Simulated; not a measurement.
# PN, a composed functional: a self-consistent calculation at fixed positions

Program: an electronic-structure code (development build), plane waves with its own PAW datasets. The cell is a known structure type with other elements put in, at an estimated volume. It was generated, and needn't be a real material.

## Input

Lengths are in Å, energies in eV and positions fractional. Keys for the starting density, mixing and convergence are left out.

```yaml
crystal:
  lattice:
    - [0.0, 1.973829, 1.973829]
    - [1.973829, 0.0, 1.973829]
    - [1.973829, 1.973829, 0.0]
  atoms:
    - { symbol: P, position: [0.5, 0.5, 0.5] }
    - { symbol: "N", position: [0.0, 0.0, 0.0] }
kpoints:
  mp_grid: { grid: [5, 5, 5], shift: [0, 0, 0] }
magnetization:
  spin_polarized: false
scf:
  occupations: { method: fermi_dirac }
hamiltonian:
  pseudopotentials: { kind: paw }
  xc:
    exchange: pbe
    correlation: pbe
    exx: [{ coeff: 0.288, omega: 1.069 }, { coeff: 0.119 }]
basis:
  ecutwfc: 420
```

## Result

The hybrid ran on the mesh above. Its free energy and density were then corrected to a 8×8×8 mesh, by adding the change that a PBE run showed between the two meshes.

- Free energy: -1136.2596 eV per cell, -568.1298 eV per atom (its zero depends on the PAW datasets)
- Valence electrons: 10
- k-points at the start of the run: 10
- Spin: not polarised

Electrons near each atom are the smooth valence density's integral over a sphere (radii in Å: P 1.39, N 1.02). The spheres may overlap, only waves up to 11 Å⁻¹ are summed, and the values aren't ionic charges.

| Atom | Electrons |
|---|---|
| P 1 | 5.90 |
| N 2 | 5.24 |

Long-wave Fourier components of the smooth valence density, as its integral over the cell times exp(-iG·r), in electrons:

| h k l | d, Å | Re | Im |
|---|---|---|---|
| 0 1 0 | 2.279 | 1.78 | 0.00 |
| 1 0 0 | 2.279 | 1.78 | 0.00 |
| 0 0 1 | 2.279 | 1.78 | 0.00 |
| 1 1 1 | 2.279 | 1.78 | 0.00 |
| 1 1 0 | 1.974 | 2.40 | 0.00 |
| 0 1 1 | 1.974 | 2.40 | 0.00 |
| 1 0 1 | 1.974 | 2.40 | 0.00 |
| 1 -1 0 | 1.396 | 0.59 | 0.00 |
| 0 1 -1 | 1.396 | 0.59 | 0.00 |
| 1 0 -1 | 1.396 | 0.59 | 0.00 |
| 1 2 1 | 1.396 | 0.59 | 0.00 |
| 2 1 1 | 1.396 | 0.59 | 0.00 |
| 1 1 2 | 1.396 | 0.59 | 0.00 |
| 1 -1 1 | 1.190 | 0.63 | 0.00 |

This state isn't known to be the ground state.
